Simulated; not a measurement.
# Au2SrSi2, a composed functional: a self-consistent calculation at fixed positions

Program: an electronic-structure code (development build), plane waves with its own PAW datasets. The cell is strained, with displaced atoms. It was generated, and needn't be a real material.

## Input

Lengths are in Å, energies in eV and positions fractional. Keys for the starting density, mixing and convergence are left out.

```yaml
crystal:
  lattice:
    - [-0.014501, 4.423474, 0.013344]
    - [4.404294, -0.014501, 0.025498]
    - [2.165314, 2.189005, -5.099367]
  atoms:
    - { symbol: Au, position: [0.635894, 0.225193, 0.543603] }
    - { symbol: Au, position: [0.261849, 0.692923, 0.504055] }
    - { symbol: Sr, position: [0.965649, 0.995262, 0.967133] }
    - { symbol: Si, position: [0.338956, 0.32012, 0.281906] }
    - { symbol: Si, position: [0.57677, 0.641392, 0.761943] }
kpoints:
  mp_grid: { grid: [5, 5, 4], shift: [0.0, 0.0, 0.0] }
magnetization:
  spin_polarized: false
scf:
  occupations: { method: gaussian, width: 0.2104 }
  lower_state_search: "off"
hamiltonian:
  pseudopotentials: { kind: paw }
  xc: { exchange: { slater: 0.32, pbe: 0.68 }, correlation: lyp }
basis:
  ecutwfc: 420
```

## Result

- Free energy: -30773.8442 eV per cell, -6154.7688 eV per atom (its zero depends on the PAW datasets)
- Energy extrapolated to zero smearing: -30773.8204 eV per cell
- Valence electrons: 56
- k-points at the start of the run: 51
- Spin: not polarised

Electrons near each atom are the smooth valence density's integral over a sphere (radii in Å: Au 1.40, Sr 1.40, Si 1.40). The spheres may overlap, only waves up to 11 Å⁻¹ are summed, and the values aren't ionic charges.

| Atom | Electrons |
|---|---|
| Au 1 | 18.20 |
| Au 2 | 18.15 |
| Sr 3 | 8.12 |
| Si 4 | 3.57 |
| Si 5 | 3.57 |

Long-wave Fourier components of the smooth valence density, as its integral over the cell times exp(-iG·r), in electrons:

| h k l | d, Å | Re | Im |
|---|---|---|---|
| 0 0 1 | 5.119 | -24.3 | 6.27 |
| 1 0 0 | 4.069 | -7.32 | -2.96 |
| 0 1 0 | 4.063 | 1.29 | -0.82 |
| 1 0 1 | 4.051 | 10.7 | 3.55 |
| 0 1 1 | 4.029 | 9.17 | 2.20 |
| 1 -1 0 | 3.131 | -14.2 | -0.12 |
| 1 1 1 | 3.111 | -15.0 | -7.26 |
| 0 1 -1 | 2.713 | 4.79 | -0.57 |
| 1 0 -1 | 2.710 | 14.4 | 5.25 |
| 1 0 2 | 2.694 | 1.31 | 2.28 |
| 0 1 2 | 2.682 | -2.71 | 1.87 |
| 1 -1 1 | 2.676 | 22.6 | -0.17 |
| 1 1 0 | 2.673 | 20.3 | 11.8 |
| 1 -1 -1 | 2.666 | 20.8 | 3.59 |

This state isn't known to be the ground state.
